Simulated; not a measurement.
# Fe2N6, r2SCAN: a self-consistent calculation at fixed positions

Program: an electronic-structure code (development build), plane waves with its own PAW datasets. The cell is a known structure type with other elements put in, at an estimated volume. It was generated, and needn't be a real material.

## Input

Lengths are in Å, energies in eV and positions fractional. Keys for the starting density, mixing and convergence are left out.

```yaml
crystal:
  lattice:
    - [4.791438, 0.0, 0.0]
    - [-2.395719, 1.38317, 4.271394]
    - [2.395719, -4.149509, 0.0]
  atoms:
    - { symbol: Fe, position: [0.0, 0.0, 0.0], spin: 4.0 }
    - { symbol: Fe, position: [0.5, 0.5, 0.5], spin: -4.0 }
    - { symbol: "N", position: [0.1305, 0.25, 0.75], spin: 0.0 }
    - { symbol: "N", position: [0.75, 0.25, 0.3695], spin: 0.0 }
    - { symbol: "N", position: [0.3695, 0.25, 0.1305], spin: 0.0 }
    - { symbol: "N", position: [0.8695, 0.75, 0.25], spin: 0.0 }
    - { symbol: "N", position: [0.25, 0.75, 0.6305], spin: 0.0 }
    - { symbol: "N", position: [0.6305, 0.75, 0.8695], spin: 0.0 }
kpoints:
  mp_grid: { grid: [5, 4, 5], shift: [0.0, 0.5, 0.0] }
magnetization:
  spin_polarized: true
scf:
  occupations: { method: fermi_dirac }
hamiltonian:
  pseudopotentials: { kind: paw }
  xc: r2scan
basis:
  ecutwfc: 500
```

## Result

- Free energy: -11265.8187 eV per cell, -1408.2273 eV per atom (its zero depends on the PAW datasets)
- Energy extrapolated to zero smearing: -11265.7494 eV per cell
- Valence electrons: 62
- k-points at the start of the run: 50
- Spin: collinear
- Total spin moment of the cell: about -9.7 μB

Electrons near each atom are the smooth valence density's integral over a sphere (radii in Å: Fe 1.40, N 1.02). The spheres may overlap, only waves up to 11 Å⁻¹ are summed, and the values aren't ionic charges. The spin moments are the program's own, from other spheres that don't overlap.

| Atom | Electrons | Spin moment, μB |
|---|---|---|
| Fe 1 | 17.86 | 0.35 |
| Fe 2 | 17.86 | -1.34 |
| N 3 | 4.61 | -1.11 |
| N 4 | 4.61 | -1.11 |
| N 5 | 4.61 | -1.11 |
| N 6 | 4.61 | -1.11 |
| N 7 | 4.61 | -1.11 |
| N 8 | 4.61 | -1.11 |

Long-wave Fourier components of the smooth valence density, as its integral over the cell times exp(-iG·r), in electrons:

| h k l | d, Å | Re | Im |
|---|---|---|---|
| 0 1 0 | 4.271 | -0.02 | 0.00 |
| 0 0 1 | 3.948 | -0.02 | 0.00 |
| 1 0 0 | 3.948 | -0.02 | 0.00 |
| 1 -1 1 | 3.948 | -0.02 | 0.00 |
| 0 1 -1 | 3.483 | 27.8 | 0.00 |
| 1 0 1 | 3.483 | 27.8 | 0.00 |
| 1 -1 0 | 3.483 | 27.8 | 0.00 |
| 0 1 1 | 2.536 | 17.8 | 0.00 |
| 1 1 0 | 2.536 | 17.8 | 0.00 |
| 1 -2 1 | 2.536 | 17.8 | 0.00 |
| 1 0 -1 | 2.396 | 12.3 | 0.00 |
| 2 -1 1 | 2.396 | 12.3 | 0.00 |
| 1 -1 2 | 2.396 | 12.3 | 0.00 |
| 0 2 0 | 2.136 | 4.38 | 0.00 |

A later search on this cell and these settings reached a state 1.9 meV per atom lower, so the state above isn't the ground state.
